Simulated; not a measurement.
# LuI3, PBE with spin-orbit coupling: a self-consistent calculation at fixed positions

Program: an electronic-structure code (development build), plane waves with its own PAW datasets. The cell is a known structure type with other elements put in, at an estimated volume. It was generated, and needn't be a real material.

## Input

Lengths are in Å, energies in eV and positions fractional. Keys for the starting density, mixing and convergence are left out.

```yaml
crystal:
  lattice:
    - [5.218639, 0.0, 0.0]
    - [0.0, 5.218639, 0.0]
    - [0.0, 0.0, 5.218639]
  atoms:
    - { symbol: Lu, position: [0.0, 0.0, 0.0] }
    - { symbol: I, position: [0.0, 0.5, 0.5] }
    - { symbol: I, position: [0.5, 0.0, 0.5] }
    - { symbol: I, position: [0.5, 0.5, 0.0] }
kpoints:
  mp_grid: { grid: [4, 4, 4], shift: [0.5, 0.5, 0.5] }
magnetization:
  noncollinear: true
  spin_orbit: true
scf:
  occupations: { method: fermi_dirac }
hamiltonian:
  pseudopotentials: { kind: paw_fr }
  xc: pbe
basis:
  ecutwfc: 420
```

## Result

- Free energy: -37298.5415 eV per cell, -9324.6354 eV per atom (its zero depends on the PAW datasets)
- Energy extrapolated to zero smearing: -37298.5027 eV per cell
- Valence electrons: 76
- k-points at the start of the run: 4
- Spin: spinor wavefunctions, with every site's spin moment under 0.01 μB

Electrons near each atom are the smooth valence density's integral over a sphere (radii in Å: Lu 1.40, I 1.40). The spheres may overlap, only waves up to 11 Å⁻¹ are summed, and the values aren't ionic charges.

| Atom | Electrons |
|---|---|
| Lu 1 | 22.39 |
| I 2 | 15.06 |
| I 3 | 15.06 |
| I 4 | 15.06 |

Long-wave Fourier components of the smooth valence density, as its integral over the cell times exp(-iG·r), in electrons:

| h k l | d, Å | Re | Im |
|---|---|---|---|
| 0 0 1 | 5.219 | 7.05 | 0.00 |
| 0 1 0 | 5.219 | 7.05 | 0.00 |
| 1 0 0 | 5.219 | 7.05 | 0.00 |
| 0 1 1 | 3.690 | 7.00 | 0.00 |
| 0 1 -1 | 3.690 | 7.00 | 0.00 |
| 1 0 1 | 3.690 | 7.00 | 0.00 |
| 1 0 -1 | 3.690 | 7.00 | 0.00 |
| 1 1 0 | 3.690 | 7.00 | 0.00 |
| 1 -1 0 | 3.690 | 7.00 | 0.00 |
| 1 1 1 | 3.013 | 47.5 | 0.00 |
| 1 1 -1 | 3.013 | 47.5 | 0.00 |
| 1 -1 1 | 3.013 | 47.5 | 0.00 |
| 1 -1 -1 | 3.013 | 47.5 | 0.00 |
| 0 0 2 | 2.609 | 42.2 | 0.00 |

This state isn't known to be the ground state.
